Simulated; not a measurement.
# As, r2SCAN: a self-consistent calculation at fixed positions

Program: an electronic-structure code (development build), plane waves with its own PAW datasets. The system is an isolated atom, molecule or cluster in a periodic box.

## Input

Lengths are in Å, energies in eV and positions fractional. Keys for the starting density, mixing and convergence are left out.

```yaml
crystal:
  lattice:
    - [8.451802, 0.0, 0.0]
    - [0.0, 8.766382, 0.0]
    - [0.0, 0.0, 8.676724]
  atoms:
    - { symbol: As, position: [0.5, 0.5, 0.5], spin: 3.0 }
kpoints:
  mp_grid: { grid: [1, 1, 1], shift: [0.0, 0.0, 0.0] }
magnetization:
  spin_polarized: true
scf:
  occupations: { method: fermi_dirac }
hamiltonian:
  pseudopotentials: { kind: paw }
  xc: r2scan
basis:
  ecutwfc: 500
```

## Result

- Free energy: -4861.7059 eV per cell, -4861.7059 eV per atom (its zero depends on the PAW datasets)
- Energy extrapolated to zero smearing: -4861.7059 eV per cell
- Valence electrons: 15
- k-points at the start of the run: 1
- Spin: collinear
- Total spin moment of the cell: about 3.0 μB

Electrons near each atom are the smooth valence density's integral over a sphere (radii in Å: As 1.40). The spheres may overlap, only waves up to 11 Å⁻¹ are summed, and the values aren't ionic charges. The spin moments are the program's own, from other spheres that don't overlap.

| Atom | Electrons | Spin moment, μB |
|---|---|---|
| As 1 | 13.49 | 3.00 |

Long-wave Fourier components of the smooth valence density, as its integral over the cell times exp(-iG·r), in electrons:

| h k l | d, Å | Re | Im |
|---|---|---|---|
| 0 1 0 | 8.766 | -14.1 | 0.00 |
| 0 0 1 | 8.677 | -14.1 | 0.00 |
| 1 0 0 | 8.452 | -14.1 | 0.00 |
| 0 1 1 | 6.167 | 13.4 | 0.00 |
| 0 1 -1 | 6.167 | 13.4 | 0.00 |
| 1 1 0 | 6.085 | 13.3 | 0.00 |
| 1 -1 0 | 6.085 | 13.3 | 0.00 |
| 1 0 1 | 6.054 | 13.3 | 0.00 |
| 1 0 -1 | 6.054 | 13.3 | 0.00 |
| 1 1 1 | 4.982 | -12.6 | 0.00 |
| 1 1 -1 | 4.982 | -12.6 | 0.00 |
| 1 -1 1 | 4.982 | -12.6 | 0.00 |
| 1 -1 -1 | 4.982 | -12.6 | 0.00 |
| 0 2 0 | 4.383 | 12.1 | 0.00 |

This state isn't known to be the ground state.
